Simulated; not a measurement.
# Sc2Nb2O6, r2SCAN: a self-consistent calculation at fixed positions

Program: an electronic-structure code (development build), plane waves with its own PAW datasets. The cell is a known structure type with other elements put in, at an estimated volume. It was generated, and needn't be a real material.

## Input

Lengths are in Å, energies in eV and positions fractional. Keys for the starting density, mixing and convergence are left out.

```yaml
crystal:
  lattice:
    - [3.589942, 0.0, 0.0]
    - [1.794966, 3.108983, 0.0]
    - [0.0, 0.0, 11.227871]
  atoms:
    - { symbol: Sc, position: [0.0, 0.0, 0.0] }
    - { symbol: Sc, position: [0.0, 0.0, 0.5] }
    - { symbol: Nb, position: [0.66666, 0.66667, 0.25], spin: 1.0 }
    - { symbol: Nb, position: [0.33333, 0.33333, 0.75], spin: 1.0 }
    - { symbol: O, position: [0.0, 0.0, 0.25] }
    - { symbol: O, position: [0.0, 0.0, 0.75] }
    - { symbol: O, position: [0.66666, 0.66667, 0.08707] }
    - { symbol: O, position: [0.33333, 0.33333, 0.58707] }
    - { symbol: O, position: [0.66666, 0.66667, 0.41293] }
    - { symbol: O, position: [0.33333, 0.33334, 0.91293] }
kpoints:
  mp_grid: { grid: [6, 6, 2], shift: [0.0, 0.0, 0.5] }
magnetization:
  spin_polarized: true
scf:
  occupations: { method: fermi_dirac }
hamiltonian:
  pseudopotentials: { kind: paw }
  xc: r2scan
basis:
  ecutwfc: 500
```

## Result

- Free energy: -16831.1793 eV per cell, -1683.1179 eV per atom (its zero depends on the PAW datasets)
- Energy extrapolated to zero smearing: -16831.0523 eV per cell
- Valence electrons: 84
- k-points at the start of the run: 7
- Spin: collinear
- Total spin moment of the cell: about 1.1 μB

Electrons near each atom are the smooth valence density's integral over a sphere (radii in Å: Sc 1.40, Nb 1.40, O 0.95). The spheres may overlap, only waves up to 11 Å⁻¹ are summed, and the values aren't ionic charges. The spin moments are the program's own, from other spheres that don't overlap.

| Atom | Electrons | Spin moment, μB |
|---|---|---|
| Sc 1 | 9.48 | 0.25 |
| Sc 2 | 9.48 | 0.25 |
| Nb 3 | 12.25 | 0.06 |
| Nb 4 | 12.25 | 0.06 |
| O 5 | 5.80 | 0.02 |
| O 6 | 5.80 | 0.02 |
| O 7 | 5.86 | 0.00 |
| O 8 | 5.86 | 0.00 |
| O 9 | 5.86 | 0.00 |
| O 10 | 5.86 | 0.00 |

Long-wave Fourier components of the smooth valence density, as its integral over the cell times exp(-iG·r), in electrons:

| h k l | d, Å | Re | Im |
|---|---|---|---|
| 0 0 2 | 5.614 | -3.78 | 0.00 |
| 0 1 0 | 3.109 | 5.82 | 0.00 |
| 1 0 0 | 3.109 | 5.82 | 0.00 |
| 1 1 0 | 3.109 | 5.82 | 0.00 |
| 0 1 1 | 2.996 | 19.7 | 0.00 |
| 0 1 -1 | 2.996 | -19.7 | 0.00 |
| 1 0 1 | 2.996 | 19.7 | 0.00 |
| 1 0 -1 | 2.996 | -19.7 | 0.00 |
| 1 1 1 | 2.996 | -19.7 | 0.00 |
| 1 1 -1 | 2.996 | 19.7 | 0.00 |
| 0 0 4 | 2.807 | 23.1 | 0.00 |
| 1 1 2 | 2.720 | 5.25 | 0.00 |
| 1 1 -2 | 2.720 | 5.25 | 0.00 |
| 0 1 2 | 2.720 | 5.25 | 0.00 |

This state isn't known to be the ground state.
